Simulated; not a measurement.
# Y3Rh9, r2SCAN: a self-consistent calculation at fixed positions

Program: an electronic-structure code (development build), plane waves with its own PAW datasets. The cell is a known structure type with other elements put in, then strained and with its atoms displaced. It was generated, and needn't be a real material.

## Input

Lengths are in Å, energies in eV and positions fractional. Keys for the starting density, mixing and convergence are left out.

```yaml
crystal:
  lattice:
    - [5.241616, 0.088512, 0.083581]
    - [-2.544154, 4.346955, -0.030552]
    - [-2.45984, 1.440506, 8.553408]
  atoms:
    - { symbol: "Y", position: [0.988471, 0.992631, 0.967177] }
    - { symbol: Rh, position: [0.544198, 0.550781, 0.482342] }
    - { symbol: "Y", position: [0.100978, 0.884222, 0.397448] }
    - { symbol: "Y", position: [0.808986, 0.153577, 0.583618] }
    - { symbol: Rh, position: [0.380828, 0.701347, 0.015812] }
    - { symbol: Rh, position: [0.645393, 0.294985, 0.994433] }
    - { symbol: Rh, position: [0.658977, 0.430217, 0.23449] }
    - { symbol: Rh, position: [0.534174, 0.895762, 0.230706] }
    - { symbol: Rh, position: [0.114576, 0.429146, 0.251598] }
    - { symbol: Rh, position: [0.413957, 0.515914, 0.75825] }
    - { symbol: Rh, position: [0.936491, 0.559594, 0.744156] }
    - { symbol: Rh, position: [0.34429, 0.058471, 0.740148] }
kpoints:
  mp_grid: { grid: [4, 4, 2], shift: [0.0, 0.0, 0.5] }
magnetization:
  spin_polarized: false
scf:
  occupations: { method: fermi_dirac }
  lower_state_search: "off"
hamiltonian:
  pseudopotentials: { kind: paw }
  xc: r2scan
basis:
  ecutwfc: 500
```

## Result

- Free energy: -69319.2656 eV per cell, -5776.6055 eV per atom (its zero depends on the PAW datasets)
- Energy extrapolated to zero smearing: -69319.0800 eV per cell
- Valence electrons: 186
- k-points at the start of the run: 16
- Spin: not polarised

Electrons near each atom are the smooth valence density's integral over a sphere (radii in Å: Y 1.40, Rh 1.40). The spheres may overlap, only waves up to 11 Å⁻¹ are summed, and the values aren't ionic charges.

| Atom | Electrons |
|---|---|
| Y 1 | 8.91 |
| Rh 2 | 16.54 |
| Y 3 | 9.07 |
| Y 4 | 9.09 |
| Rh 5 | 16.74 |
| Rh 6 | 16.67 |
| Rh 7 | 16.71 |
| Rh 8 | 17.04 |
| Rh 9 | 16.73 |
| Rh 10 | 16.75 |
| Rh 11 | 16.60 |
| Rh 12 | 16.80 |

Long-wave Fourier components of the smooth valence density, as its integral over the cell times exp(-iG·r), in electrons:

| h k l | d, Å | Re | Im |
|---|---|---|---|
| 0 0 1 | 8.588 | 11.8 | -1.61 |
| 1 0 0 | 4.520 | -32.5 | 0.78 |
| 1 -1 -1 | 4.349 | -35.4 | -4.77 |
| 0 1 0 | 4.324 | -30.7 | 1.43 |
| 0 0 2 | 4.294 | -27.6 | -1.89 |
| 1 0 -1 | 4.265 | -19.0 | -7.31 |
| 1 -1 0 | 4.223 | -9.50 | -4.23 |
| 0 1 1 | 4.160 | 6.45 | 0.26 |
| 1 0 1 | 3.779 | 3.00 | 2.43 |
| 0 1 -1 | 3.620 | 0.35 | -4.02 |
| 1 -1 -2 | 3.610 | 6.58 | -6.45 |
| 1 -1 1 | 3.401 | 0.42 | 9.11 |
| 1 0 -2 | 3.369 | -12.1 | 6.59 |
| 0 1 2 | 3.348 | 8.85 | 3.60 |

This state isn't known to be the ground state.
